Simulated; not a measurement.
# Zr2O4Cu2, r2SCAN: a self-consistent calculation at fixed positions

Program: an electronic-structure code (development build), plane waves with its own PAW datasets. The cell is a known structure type with other elements put in, then strained and with its atoms displaced. It was generated, and needn't be a real material.

## Input

Lengths are in Å, energies in eV and positions fractional. Keys for the starting density, mixing and convergence are left out.

```yaml
crystal:
  lattice:
    - [1.740678, 2.754137, -0.007121]
    - [-1.721792, 2.743233, -0.01648]
    - [0.030158, -0.043907, 10.748879]
  atoms:
    - { symbol: Zr, position: [0.999729, 0.00727, 0.005244], spin: 0.0 }
    - { symbol: Zr, position: [0.014984, 0.975443, 0.498183], spin: 0.0 }
    - { symbol: O, position: [0.362177, 0.315012, 0.101406], spin: 0.0 }
    - { symbol: O, position: [0.677905, 0.659252, 0.579776], spin: 0.0 }
    - { symbol: O, position: [0.331611, 0.333871, 0.418729], spin: 0.0 }
    - { symbol: O, position: [0.678163, 0.684212, 0.904163], spin: 0.0 }
    - { symbol: Cu, position: [0.324828, 0.324015, 0.24054], spin: 1.0 }
    - { symbol: Cu, position: [0.635239, 0.691749, 0.760894], spin: 1.0 }
kpoints:
  mp_grid: { grid: [6, 6, 2], shift: [0.0, 0.5, 0.5] }
magnetization:
  spin_polarized: true
scf:
  occupations: { method: fermi_dirac }
hamiltonian:
  pseudopotentials: { kind: paw }
  xc: r2scan
basis:
  ecutwfc: 500
```

## Result

- Free energy: -23930.1552 eV per cell, -2991.2694 eV per atom (its zero depends on the PAW datasets)
- Energy extrapolated to zero smearing: -23930.1011 eV per cell
- Valence electrons: 86
- k-points at the start of the run: 36
- Spin: collinear
- Total spin moment of the cell: about 0.1 μB

Electrons near each atom are the smooth valence density's integral over a sphere (radii in Å: Zr 1.40, O 0.95, Cu 1.40). The spheres may overlap, only waves up to 11 Å⁻¹ are summed, and the values aren't ionic charges. The spin moments are the program's own, from other spheres that don't overlap.

| Atom | Electrons | Spin moment, μB |
|---|---|---|
| Zr 1 | 10.34 | -0.10 |
| Zr 2 | 10.51 | 0.11 |
| O 3 | 6.15 | 0.00 |
| O 4 | 5.88 | 0.01 |
| O 5 | 5.89 | 0.01 |
| O 6 | 6.06 | 0.00 |
| Cu 7 | 20.18 | 0.01 |
| Cu 8 | 19.87 | 0.01 |

Long-wave Fourier components of the smooth valence density, as its integral over the cell times exp(-iG·r), in electrons:

| h k l | d, Å | Re | Im |
|---|---|---|---|
| 0 0 1 | 10.748 | 1.66 | -0.72 |
| 0 0 2 | 5.374 | -6.52 | -0.16 |
| 0 0 3 | 3.583 | -9.27 | -0.72 |
| 1 0 0 | 2.938 | -13.4 | -1.82 |
| 0 1 0 | 2.921 | -8.27 | 1.11 |
| 1 0 1 | 2.835 | -32.4 | -1.49 |
| 1 0 -1 | 2.834 | 29.8 | 3.40 |
| 0 1 -1 | 2.825 | 34.4 | -1.81 |
| 0 1 1 | 2.812 | -33.3 | 0.19 |
| 1 1 0 | 2.749 | -13.1 | -0.42 |
| 0 0 4 | 2.687 | 27.1 | -0.55 |
| 1 1 -1 | 2.668 | -31.5 | -1.40 |
| 1 1 1 | 2.658 | 29.6 | 0.73 |
| 1 0 2 | 2.579 | 18.1 | 1.93 |

This state isn't known to be the ground state.
